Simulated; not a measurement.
# Au3Mg, HSE06: a self-consistent calculation at fixed positions

Program: an electronic-structure code (development build), plane waves with its own PAW datasets. The cell is a known structure type with other elements put in, then strained and with its atoms displaced. It was generated, and needn't be a real material.

## Input

Lengths are in Å, energies in eV and positions fractional. Keys for the starting density, mixing and convergence are left out.

```yaml
crystal:
  lattice:
    - [0.033867, 3.084216, 3.123403]
    - [2.963665, 0.060114, 3.097156]
    - [3.058218, 3.152523, -0.03444]
  atoms:
    - { symbol: Au, position: [0.493988, 0.500209, 0.504227] }
    - { symbol: Au, position: [0.248458, 0.261536, 0.247093] }
    - { symbol: Au, position: [0.742497, 0.748052, 0.747299] }
    - { symbol: Mg, position: [0.999532, 0.98597, 0.010706] }
kpoints:
  mp_grid: { grid: [3, 3, 3], shift: [0, 0, 0] }
magnetization:
  spin_polarized: false
scf:
  occupations: { method: methfessel_paxton, width: 0.0251 }
hamiltonian:
  pseudopotentials: { kind: paw }
  xc: hse06
basis:
  ecutwfc: 420
```

## Result

The hybrid ran on the mesh above. Its free energy and density were then corrected to a 5×5×5 mesh, by adding the change that a PBE run showed between the two meshes.

- Free energy: -41380.9790 eV per cell, -10345.2448 eV per atom (its zero depends on the PAW datasets)
- Valence electrons: 67
- k-points at the start of the run: 14
- Spin: not polarised

Electrons near each atom are the smooth valence density's integral over a sphere (radii in Å: Au 1.40, Mg 1.40). The spheres may overlap, only waves up to 11 Å⁻¹ are summed, and the values aren't ionic charges.

| Atom | Electrons |
|---|---|
| Au 1 | 18.30 |
| Au 2 | 18.22 |
| Au 3 | 18.23 |
| Mg 4 | 9.52 |

Long-wave Fourier components of the smooth valence density, as its integral over the cell times exp(-iG·r), in electrons:

| h k l | d, Å | Re | Im |
|---|---|---|---|
| 0 0 1 | 3.620 | -5.79 | -0.16 |
| 1 1 1 | 3.566 | -4.11 | 0.08 |
| 1 0 0 | 3.512 | -6.12 | -0.49 |
| 0 1 0 | 3.471 | -6.72 | 0.72 |
| 1 1 0 | 3.127 | -4.91 | 1.16 |
| 1 0 1 | 3.086 | -4.81 | -1.45 |
| 0 1 1 | 2.992 | -4.59 | 0.12 |
| 0 1 -1 | 2.199 | 30.5 | 0.36 |
| 1 1 2 | 2.195 | 30.5 | 0.15 |
| 2 1 1 | 2.194 | 30.5 | 1.27 |
| 1 0 -1 | 2.183 | 30.3 | 1.12 |
| 1 2 1 | 2.141 | 29.4 | 0.51 |
| 1 -1 0 | 2.104 | 28.8 | 0.69 |
| 1 1 -1 | 1.895 | -1.75 | 0.49 |

This state isn't known to be the ground state.
